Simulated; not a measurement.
# Sn2Ti2Pt2, PBEsol +U: a self-consistent calculation at fixed positions

Program: an electronic-structure code (development build), plane waves with its own PAW datasets. The cell matches entry 1522660 of the Crystallography Open Database, at 0.994 times its volume per atom.

## Input

Lengths are in Å, energies in eV and positions fractional. Keys for the starting density, mixing and convergence are left out.

```yaml
crystal:
  lattice:
    - [3.07365953, 3.07365953, 6.14731907]
    - [6.14731907, 3.07365953, 3.07365953]
    - [3.07365953, 6.14731907, 3.07365953]
  atoms:
    - { symbol: Sn, position: [0.25, 0.25, 0.25] }
    - { symbol: Sn, position: [0.75, 0.75, 0.75] }
    - { symbol: Ti, position: [0.0, 0.0, 0.0], spin: 1, spin_axis: [1.0, 0.0, 0.0] }
    - { symbol: Ti, position: [0.5, 0.5, 0.5], spin: 1, spin_axis: [-0.5, 0.86602, 0.0] }
    - { symbol: Pt, position: [0.125, 0.125, 0.125] }
    - { symbol: Pt, position: [0.625, 0.625, 0.625] }
kpoints:
  mp_grid: { grid: [5, 5, 5], shift: [0.0, 0.0, 0.0] }
magnetization:
  noncollinear: true
  spin_orbit: false
scf:
  occupations: { method: fermi_dirac }
hamiltonian:
  pseudopotentials: { kind: paw }
  xc: pbesol
  hubbard:
    projectors: all-electron-ortho-atomic
    sites: [{ species: Ti, l: d, u_eff: 6.4 }]
basis:
  ecutwfc: 420
```

## Result

- Free energy: -41609.4603 eV per cell, -6934.9101 eV per atom (its zero depends on the PAW datasets)
- Energy extrapolated to zero smearing: -41609.4120 eV per cell
- Valence electrons: 88
- k-points at the start of the run: 125
- Spin: spinor wavefunctions
- Total spin moment of the cell: about (0.0, 0.0, 0.0) μB

Electrons near each atom are the smooth valence density's integral over a sphere (radii in Å: Sn 1.40, Ti 1.40, Pt 1.40). The spheres may overlap, only waves up to 11 Å⁻¹ are summed, and the values aren't ionic charges. The spin moments are the program's own, under a smooth weight round each atom that overlaps its neighbours', so an atom can show some of a neighbour's spin and they needn't add up to the total.

| Atom | Electrons | Spin moment (x, y, z), μB |
|---|---|---|
| Sn 1 | 12.56 | -0.02, 0.01, 0.00 |
| Sn 2 | 12.56 | 0.02, -0.01, 0.00 |
| Ti 3 | 10.84 | 1.14, -0.66, 0.00 |
| Ti 4 | 10.84 | -1.14, 0.66, 0.00 |
| Pt 5 | 17.37 | 0.07, -0.04, 0.00 |
| Pt 6 | 17.37 | -0.07, 0.04, 0.00 |

Eigenvalues of the Hubbard occupation matrices (spin and orbital together):

- Ti 3 3d: 0.07 0.07 0.08 0.08 0.09 0.09 0.10 0.13 0.91 0.91
- Ti 4 3d: 0.07 0.07 0.08 0.08 0.09 0.09 0.10 0.13 0.91 0.91

Long-wave Fourier components of the smooth valence density, as the integral over the cell of the density times exp(-iG·r), in electrons:

| h k l | d, Å | Re | Im |
|---|---|---|---|
| 0 1 1 | 3.549 | -2.29 | -25.0 |
| 1 0 1 | 3.549 | -2.29 | -25.0 |
| 1 1 0 | 3.549 | -2.29 | -25.0 |
| 2 2 2 | 3.549 | -2.25 | 24.8 |
| 1 2 1 | 3.074 | 9.14 | -0.05 |
| 2 1 1 | 3.074 | 9.14 | -0.05 |
| 1 1 2 | 3.074 | 9.14 | -0.05 |
| 1 -1 0 | 2.173 | 36.8 | 0.00 |
| 0 1 -1 | 2.173 | 36.8 | 0.00 |
| 1 0 -1 | 2.173 | 36.8 | 0.00 |
| 3 3 2 | 2.173 | 36.9 | 0.00 |
| 2 3 3 | 2.173 | 36.9 | 0.00 |
| 3 2 3 | 2.173 | 36.9 | 0.00 |
| 0 2 0 | 1.853 | -0.66 | -10.9 |

This state isn't known to be the ground state.
